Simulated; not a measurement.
# SO2Sm2, r2SCAN: a self-consistent calculation at fixed positions

Program: an electronic-structure code (development build), plane waves with its own PAW datasets. The cell matches entry 4124660 of the Crystallography Open Database, at 1.021 times its volume per atom.

## Input

Lengths are in Å, energies in eV and positions fractional. Keys for the starting density, mixing and convergence are left out.

```yaml
crystal:
  lattice:
    - [1.960091, 3.394973, 0.0]
    - [-1.960091, 3.394973, 0.0]
    - [0.0, 0.0, 6.763204]
  atoms:
    - { symbol: S, position: [0.0, 0.0, 0.0] }
    - { symbol: O, position: [0.3333, 0.3334, 0.64] }
    - { symbol: O, position: [0.6667, 0.6666, 0.36] }
    - { symbol: Sm, position: [0.3333, 0.3334, 0.29] }
    - { symbol: Sm, position: [0.6667, 0.6666, 0.71] }
kpoints:
  mp_grid: { grid: [5, 5, 3], shift: [0.0, 0.0, 0.0] }
magnetization:
  spin_polarized: false
scf:
  occupations: { method: gaussian, width: 0.0104 }
  lower_state_search: standard
hamiltonian:
  pseudopotentials: { kind: paw }
  xc: r2scan
basis:
  ecutwfc: 500
```

## Result

- Free energy: -18559.7499 eV per cell, -3711.9500 eV per atom (its zero depends on the PAW datasets)
- Energy extrapolated to zero smearing: -18559.7495 eV per cell
- Valence electrons: 50
- k-points at the start of the run: 24
- Spin: not polarised

Electrons near each atom are the smooth valence density's integral over a sphere (radii in Å: S 1.32, O 0.95, Sm 1.40). The spheres may overlap, only waves up to 11 Å⁻¹ are summed, and the values aren't ionic charges.

| Atom | Electrons |
|---|---|
| S 1 | 5.37 |
| O 2 | 5.72 |
| O 3 | 5.72 |
| Sm 4 | 13.69 |
| Sm 5 | 13.69 |

Long-wave Fourier components of the smooth valence density, as its integral over the cell times exp(-iG·r), in electrons:

| h k l | d, Å | Re | Im |
|---|---|---|---|
| 0 0 1 | 6.763 | -8.90 | 0.00 |
| 0 1 0 | 3.395 | -11.4 | 0.00 |
| 1 0 0 | 3.395 | -11.3 | 0.00 |
| 1 1 0 | 3.395 | -11.3 | 0.00 |
| 0 0 2 | 3.382 | -15.4 | 0.00 |
| 0 1 1 | 3.034 | -0.58 | 0.00 |
| 0 1 -1 | 3.034 | 16.4 | 0.00 |
| 1 0 1 | 3.034 | -0.59 | 0.00 |
| 1 0 -1 | 3.034 | 16.4 | 0.00 |
| 1 1 1 | 3.034 | 16.4 | 0.00 |
| 1 1 -1 | 3.034 | -0.59 | 0.00 |
| 0 1 2 | 2.396 | 7.31 | 0.00 |
| 0 1 -2 | 2.396 | 8.94 | 0.00 |
| 1 0 2 | 2.396 | 7.31 | 0.00 |

This state isn't known to be the ground state.
